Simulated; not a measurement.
# GdNi2, PBE +U: a self-consistent calculation at fixed positions

Program: an electronic-structure code (development build), plane waves with its own PAW datasets. The cell is a known structure type with other elements put in, at an estimated volume. It was generated, and needn't be a real material.

## Input

Lengths are in Å, energies in eV and positions fractional. Keys for the starting density, mixing and convergence are left out.

```yaml
crystal:
  lattice:
    - [0.0, 2.87807512, 2.87807512]
    - [2.87807512, 0.0, 2.87807512]
    - [2.87807512, 2.87807512, 0.0]
  atoms:
    - { symbol: Gd, position: [0.0, 0.0, 0.0] }
    - { symbol: Ni, position: [0.25, 0.25, 0.25] }
    - { symbol: Ni, position: [0.75, 0.75, 0.75] }
kpoints:
  mp_grid: { grid: [5, 5, 5], shift: [0.0, 0.0, 0.0] }
magnetization:
  spin_polarized: true
scf:
  occupations: { method: methfessel_paxton, width: 0.0642 }
hamiltonian:
  pseudopotentials: { kind: paw }
  xc: pbe
  hubbard:
    projectors: all-electron-ortho-atomic
    sites:
      - { species: Gd, l: f, u_eff: 2.74 }
      - { species: Ni, l: d, u_eff: 3.44 }
basis:
  ecutwfc: 420
```

## Result

- Free energy: -21006.3342 eV per cell, -7002.1114 eV per atom (its zero depends on the PAW datasets)
- Energy extrapolated to zero smearing: -21006.3339 eV per cell
- Valence electrons: 54
- k-points at the start of the run: 10
- Spin: collinear
- Total spin moment of the cell: about 7.2 μB

Electrons near each atom are the smooth valence density's integral over a sphere (radii in Å: Gd 1.40, Ni 1.38). The spheres may overlap, only waves up to 11 Å⁻¹ are summed, and the values aren't ionic charges. The spin moments are the program's own, from other spheres that don't overlap.

| Atom | Electrons | Spin moment, μB |
|---|---|---|
| Gd 1 | 16.27 | 6.91 |
| Ni 2 | 17.85 | 0.03 |
| Ni 3 | 17.85 | 0.03 |

Long-wave Fourier components of the smooth valence density, as its integral over the cell times exp(-iG·r), in electrons:

| h k l | d, Å | Re | Im |
|---|---|---|---|
| 0 0 1 | 3.323 | 11.3 | 0.00 |
| 0 1 0 | 3.323 | 11.3 | 0.00 |
| 1 0 0 | 3.323 | 11.3 | 0.00 |
| 1 1 1 | 3.323 | 11.3 | 0.00 |
| 0 1 1 | 2.878 | -16.7 | 0.00 |
| 1 0 1 | 2.878 | -16.7 | 0.00 |
| 1 1 0 | 2.878 | -16.7 | 0.00 |
| 0 1 -1 | 2.035 | 28.1 | 0.00 |
| 1 0 -1 | 2.035 | 28.1 | 0.00 |
| 1 1 2 | 2.035 | 28.1 | 0.00 |
| 1 2 1 | 2.035 | 28.1 | 0.00 |
| 1 -1 0 | 2.035 | 28.1 | 0.00 |
| 2 1 1 | 2.035 | 28.1 | 0.00 |
| 0 1 2 | 1.736 | 4.97 | 0.00 |

This state isn't known to be the ground state.
